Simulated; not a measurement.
# O4Ag4K4, r2SCAN with spin-orbit coupling: a self-consistent calculation at fixed positions

Program: an electronic-structure code (development build), plane waves with its own PAW datasets. The cell is strained, with displaced atoms. It was generated, and needn't be a real material.

## Input

Lengths are in Å, energies in eV and positions fractional. Keys for the starting density, mixing and convergence are left out.

```yaml
crystal:
  lattice:
    - [-0.110266, -0.040023, 5.42126]
    - [4.95005, -4.744283, 2.646824]
    - [5.241901, 4.925868, -2.847146]
  atoms:
    - { symbol: O, position: [0.275345, 0.207916, 0.224616] }
    - { symbol: O, position: [0.540839, 0.230054, 0.765766] }
    - { symbol: O, position: [0.209687, 0.789718, 0.778031] }
    - { symbol: O, position: [0.004534, 0.784599, 0.217467] }
    - { symbol: Ag, position: [0.38027, 0.197582, 0.492422] }
    - { symbol: Ag, position: [0.405815, 0.505294, 0.786119] }
    - { symbol: Ag, position: [0.126766, 0.802376, 0.524976] }
    - { symbol: Ag, position: [0.100068, 0.48555, 0.200102] }
    - { symbol: K, position: [0.768089, 0.182918, 0.222245] }
    - { symbol: K, position: [0.095173, 0.197288, 0.807622] }
    - { symbol: K, position: [0.731238, 0.828323, 0.814135] }
    - { symbol: K, position: [0.417327, 0.830155, 0.160606] }
kpoints:
  mp_grid: { grid: [4, 3, 3], shift: [0.5, 0.5, 0.0] }
magnetization:
  noncollinear: true
  spin_orbit: true
scf:
  occupations: { method: fermi_dirac }
hamiltonian:
  pseudopotentials: { kind: paw_fr }
  xc: r2scan
basis:
  ecutwfc: 500
```

## Result

- Free energy: -38825.7743 eV per cell, -3235.4812 eV per atom (its zero depends on the PAW datasets)
- Energy extrapolated to zero smearing: -38825.7742 eV per cell
- Valence electrons: 136
- k-points at the start of the run: 18
- Spin: spinor wavefunctions, with every site's spin moment under 0.01 μB

Electrons near each atom are the smooth valence density's integral over a sphere (radii in Å: O 0.95, Ag 1.40, K 1.40). The spheres may overlap, only waves up to 11 Å⁻¹ are summed, and the values aren't ionic charges.

| Atom | Electrons |
|---|---|
| O 1 | 5.74 |
| O 2 | 5.71 |
| O 3 | 5.76 |
| O 4 | 5.58 |
| Ag 5 | 18.46 |
| Ag 6 | 18.49 |
| Ag 7 | 18.44 |
| Ag 8 | 18.36 |
| K 9 | 7.87 |
| K 10 | 7.86 |
| K 11 | 7.87 |
| K 12 | 7.88 |

Long-wave Fourier components of the smooth valence density, as the integral over the cell of the density times exp(-iG·r), in electrons:

| h k l | d, Å | Re | Im |
|---|---|---|---|
| 0 0 1 | 7.124 | -10.2 | 2.51 |
| 0 1 0 | 6.871 | -5.29 | -1.79 |
| 0 1 1 | 5.090 | -19.3 | 1.79 |
| 1 0 -1 | 4.863 | 0.51 | 39.1 |
| 0 1 -1 | 4.812 | -8.46 | 3.62 |
| 1 1 -1 | 4.749 | -0.97 | -38.3 |
| 1 1 0 | 4.706 | 0.72 | 32.3 |
| 1 0 0 | 4.693 | -0.40 | -43.6 |
| 1 0 -2 | 3.567 | 5.02 | 8.01 |
| 0 0 2 | 3.562 | -31.9 | -5.16 |
| 1 -1 -1 | 3.479 | -1.67 | 6.14 |
| 1 1 -2 | 3.473 | -3.76 | -8.69 |
| 0 2 0 | 3.435 | -26.5 | 4.10 |
| 1 1 1 | 3.422 | -3.96 | 11.7 |

This state isn't known to be the ground state.
